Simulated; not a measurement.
# F6KVRb2, PBE +U: a self-consistent calculation at fixed positions

Program: an electronic-structure code (development build), plane waves with its own PAW datasets. The cell is a known structure type with other elements put in, then strained and with its atoms displaced. It was generated, and needn't be a real material.

## Input

Lengths are in Å, energies in eV and positions fractional. Keys for the starting density, mixing and convergence are left out.

```yaml
crystal:
  lattice:
    - [0.03403, 4.408898, 4.42009]
    - [4.387082, 0.019305, 4.434815]
    - [4.376465, 4.413006, 0.029922]
  atoms:
    - { symbol: F, position: [0.815104, 0.215711, 0.200497] }
    - { symbol: F, position: [0.217349, 0.802047, 0.185793] }
    - { symbol: F, position: [0.190165, 0.827096, 0.770907] }
    - { symbol: F, position: [0.785568, 0.21128, 0.784759] }
    - { symbol: F, position: [0.211875, 0.240611, 0.769736] }
    - { symbol: F, position: [0.828915, 0.766665, 0.198851] }
    - { symbol: K, position: [0.523369, 0.518393, 0.458544] }
    - { symbol: V, position: [0.976381, 0.998021, 0.009335], spin: 1.5 }
    - { symbol: Rb, position: [0.223091, 0.249222, 0.231253] }
    - { symbol: Rb, position: [0.728577, 0.763926, 0.747023] }
kpoints:
  mp_grid: { grid: [4, 4, 4], shift: [0.0, 0.0, 0.0] }
magnetization:
  spin_polarized: true
scf:
  occupations: { method: tetrahedron }
hamiltonian:
  pseudopotentials: { kind: paw }
  xc: pbe
  hubbard:
    projectors: all-electron-ortho-atomic
    sites: [{ species: V, l: d, u_eff: 2.97 }]
    double_counting: amf
basis:
  ecutwfc: 420
```

## Result

- Free energy: -15846.6272 eV per cell, -1584.6627 eV per atom (its zero depends on the PAW datasets)
- Valence electrons: 82
- k-points at the start of the run: 36
- Spin: collinear
- Total spin moment of the cell: about 2.0 μB

Electrons near each atom are the smooth valence density's integral over a sphere (radii in Å: F 0.96, K 1.40, V 1.40, Rb 1.40). The spheres may overlap, only waves up to 11 Å⁻¹ are summed, and the values aren't ionic charges. The spin moments are the program's own, from other spheres that don't overlap.

| Atom | Electrons | Spin moment, μB |
|---|---|---|
| F 1 | 6.78 | 0.03 |
| F 2 | 6.77 | 0.03 |
| F 3 | 6.78 | 0.03 |
| F 4 | 6.77 | 0.04 |
| F 5 | 6.70 | 0.01 |
| F 6 | 6.84 | 0.04 |
| K 7 | 7.92 | 0.00 |
| V 8 | 14.49 | 1.24 |
| Rb 9 | 7.46 | 0.00 |
| Rb 10 | 7.45 | 0.00 |

Eigenvalues of the Hubbard occupation matrices (spin up; spin down):

- V 8 3d: 0.12 0.20 0.22 0.99 0.99; 0.10 0.11 0.13 0.21 0.22

Long-wave Fourier components of the smooth valence density, as its integral over the cell times exp(-iG·r), in electrons:

| h k l | d, Å | Re | Im |
|---|---|---|---|
| 1 1 1 | 5.104 | 10.5 | 0.57 |
| 0 1 0 | 5.074 | 13.5 | 0.02 |
| 0 0 1 | 5.058 | 14.2 | -1.35 |
| 1 0 0 | 5.052 | 16.3 | 1.77 |
| 1 1 0 | 4.412 | 18.4 | -2.27 |
| 1 0 1 | 4.401 | 19.0 | -1.32 |
| 0 1 1 | 4.364 | 19.3 | 2.24 |
| 2 1 1 | 3.121 | 13.2 | 4.62 |
| 1 2 1 | 3.119 | 13.2 | 4.25 |
| 0 1 -1 | 3.111 | 13.0 | -2.22 |
| 1 1 2 | 3.107 | 13.2 | 2.76 |
| 1 -1 0 | 3.091 | 14.6 | 0.21 |
| 1 0 -1 | 3.087 | 14.5 | 2.34 |
| 2 2 1 | 2.669 | 0.93 | 4.55 |

A later search on this cell and these settings reached a state 3.0 meV per atom lower, so the state above isn't the ground state.
